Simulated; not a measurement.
# NdBr, a composed functional: a self-consistent calculation at fixed positions

Program: an electronic-structure code (development build), plane waves with its own PAW datasets. The cell is a known structure type with other elements put in, at an estimated volume. It was generated, and needn't be a real material.

## Input

Lengths are in Å, energies in eV and positions fractional. Keys for the starting density, mixing and convergence are left out.

```yaml
crystal:
  lattice:
    - [4.001462, 0.0, 0.0]
    - [0.0, 4.001462, 0.0]
    - [0.0, 0.0, 4.001462]
  atoms:
    - { symbol: Nd, position: [0.5, 0.5, 0.5] }
    - { symbol: Br, position: [0.0, 0.0, 0.0] }
kpoints:
  mp_grid: { grid: [3, 3, 3], shift: [0, 0, 0] }
magnetization:
  spin_polarized: false
scf:
  occupations: { method: fermi_dirac }
hamiltonian:
  pseudopotentials: { kind: paw }
  xc:
    exchange: pbe
    correlation: pbe
    exx: [{ coeff: 0.234, omega: 1.121 }, { coeff: 0.094 }]
basis:
  ecutwfc: 420
```

## Result

The hybrid ran on the mesh above. Its free energy and density were then corrected to a 5×5×5 mesh, by adding the change that a PBE run showed between the two meshes.

- Free energy: -10116.2178 eV per cell, -5058.1089 eV per atom (its zero depends on the PAW datasets)
- Valence electrons: 21
- Spin: not polarised

Electrons near each atom are the smooth valence density's integral over a sphere (radii in Å: Nd 1.40, Br 1.40). The spheres may overlap, only waves up to 11 Å⁻¹ are summed, and the values aren't ionic charges.

| Atom | Electrons |
|---|---|
| Nd 1 | 11.54 |
| Br 2 | 6.06 |

Long-wave Fourier components of the smooth valence density, as its integral over the cell times exp(-iG·r), in electrons:

| h k l | d, Å | Re | Im |
|---|---|---|---|
| 0 0 1 | 4.002 | -4.58 | 0.00 |
| 0 1 0 | 4.002 | -4.57 | 0.00 |
| 1 0 0 | 4.002 | -4.55 | 0.00 |
| 0 1 1 | 2.829 | 8.65 | 0.00 |
| 0 1 -1 | 2.829 | 8.65 | 0.00 |
| 1 0 1 | 2.829 | 8.65 | 0.00 |
| 1 0 -1 | 2.829 | 8.65 | 0.00 |
| 1 1 0 | 2.829 | 8.63 | 0.00 |
| 1 -1 0 | 2.829 | 8.63 | 0.00 |
| 1 1 1 | 2.310 | -2.95 | 0.00 |
| 1 1 -1 | 2.310 | -2.95 | 0.00 |
| 1 -1 1 | 2.310 | -2.96 | 0.00 |
| 1 -1 -1 | 2.310 | -2.96 | 0.00 |
| 0 0 2 | 2.001 | 4.19 | 0.00 |

A later search on this cell and these settings reached a lower state, so the state above isn't the ground state.
